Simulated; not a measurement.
# Be2Rb2F8CdO, r2SCAN: a self-consistent calculation at fixed positions

Program: an electronic-structure code (development build), plane waves with its own PAW datasets. The cell is a crystal's, with a point defect. It was generated, and needn't be a real material.

## Input

Lengths are in Å, energies in eV and positions fractional. Keys for the starting density, mixing and convergence are left out.

```yaml
crystal:
  lattice:
    - [5.563858, -0.054183, 0.030102]
    - [-2.828854, 4.722552, -0.021392]
    - [-2.759863, 1.58307, 6.899986]
  atoms:
    - { symbol: Be, position: [0.399276, 0.589106, 0.224267] }
    - { symbol: Be, position: [0.598311, 0.408036, 0.780928] }
    - { symbol: Rb, position: [0.206599, 0.806657, 0.613808] }
    - { symbol: Rb, position: [0.780919, 0.201303, 0.378233] }
    - { symbol: F, position: [0.333362, 0.672066, 0.99305] }
    - { symbol: F, position: [0.668844, 0.327983, 0.009063] }
    - { symbol: Cd, position: [0.001048, 0.009579, 0.99629] }
    - { symbol: F, position: [0.280633, 0.730426, 0.295494] }
    - { symbol: F, position: [0.27332, 0.25444, 0.286534] }
    - { symbol: F, position: [0.741468, 0.720322, 0.290653] }
    - { symbol: F, position: [0.706749, 0.265025, 0.700519] }
    - { symbol: F, position: [0.259812, 0.270712, 0.709209] }
    - { symbol: F, position: [0.727458, 0.737406, 0.708938] }
    - { symbol: O, position: [0.14149, 0.423177, 0.05479] }
kpoints:
  mp_grid: { grid: [4, 4, 3], shift: [0.5, 0.0, 0.0] }
magnetization:
  spin_polarized: false
scf:
  occupations: { method: fermi_dirac }
  lower_state_search: "off"
hamiltonian:
  pseudopotentials: { kind: paw }
  xc: r2scan
basis:
  ecutwfc: 500
```

## Result

- Free energy: -22063.9953 eV per cell, -1575.9997 eV per atom (its zero depends on the PAW datasets)
- Energy extrapolated to zero smearing: -22063.9907 eV per cell
- Valence electrons: 104
- k-points at the start of the run: 24
- Spin: not polarised

Electrons near each atom are the smooth valence density's integral over a sphere (radii in Å: Be 1.31, Rb 1.40, F 0.96, Cd 1.40, O 0.95). The spheres may overlap, only waves up to 11 Å⁻¹ are summed, and the values aren't ionic charges.

| Atom | Electrons |
|---|---|
| Be 1 | 6.14 |
| Be 2 | 5.66 |
| Rb 3 | 7.52 |
| Rb 4 | 7.52 |
| F 5 | 7.12 |
| F 6 | 6.78 |
| Cd 7 | 18.31 |
| F 8 | 6.78 |
| F 9 | 6.87 |
| F 10 | 6.77 |
| F 11 | 6.79 |
| F 12 | 6.78 |
| F 13 | 6.79 |
| O 14 | 6.17 |

Long-wave Fourier components of the smooth valence density, as its integral over the cell times exp(-iG·r), in electrons:

| h k l | d, Å | Re | Im |
|---|---|---|---|
| 0 0 1 | 6.917 | 15.4 | -2.00 |
| 1 -1 -1 | 4.691 | 4.55 | 5.07 |
| 1 0 0 | 4.634 | 9.19 | -3.95 |
| 0 1 0 | 4.582 | 3.93 | -4.08 |
| 1 -1 0 | 4.395 | 12.2 | 4.03 |
| 1 0 -1 | 4.302 | 17.9 | -2.84 |
| 0 1 1 | 4.273 | 7.55 | -1.33 |
| 1 -1 -2 | 3.515 | -0.92 | 3.83 |
| 1 0 1 | 3.515 | 5.29 | -4.28 |
| 0 1 -1 | 3.485 | -0.68 | -5.48 |
| 0 0 2 | 3.458 | -1.19 | -2.95 |
| 1 -1 1 | 3.164 | 16.9 | 6.59 |
| 1 0 -2 | 3.112 | 19.6 | -1.41 |
| 0 1 2 | 3.106 | 9.32 | 0.74 |

This state isn't known to be the ground state.
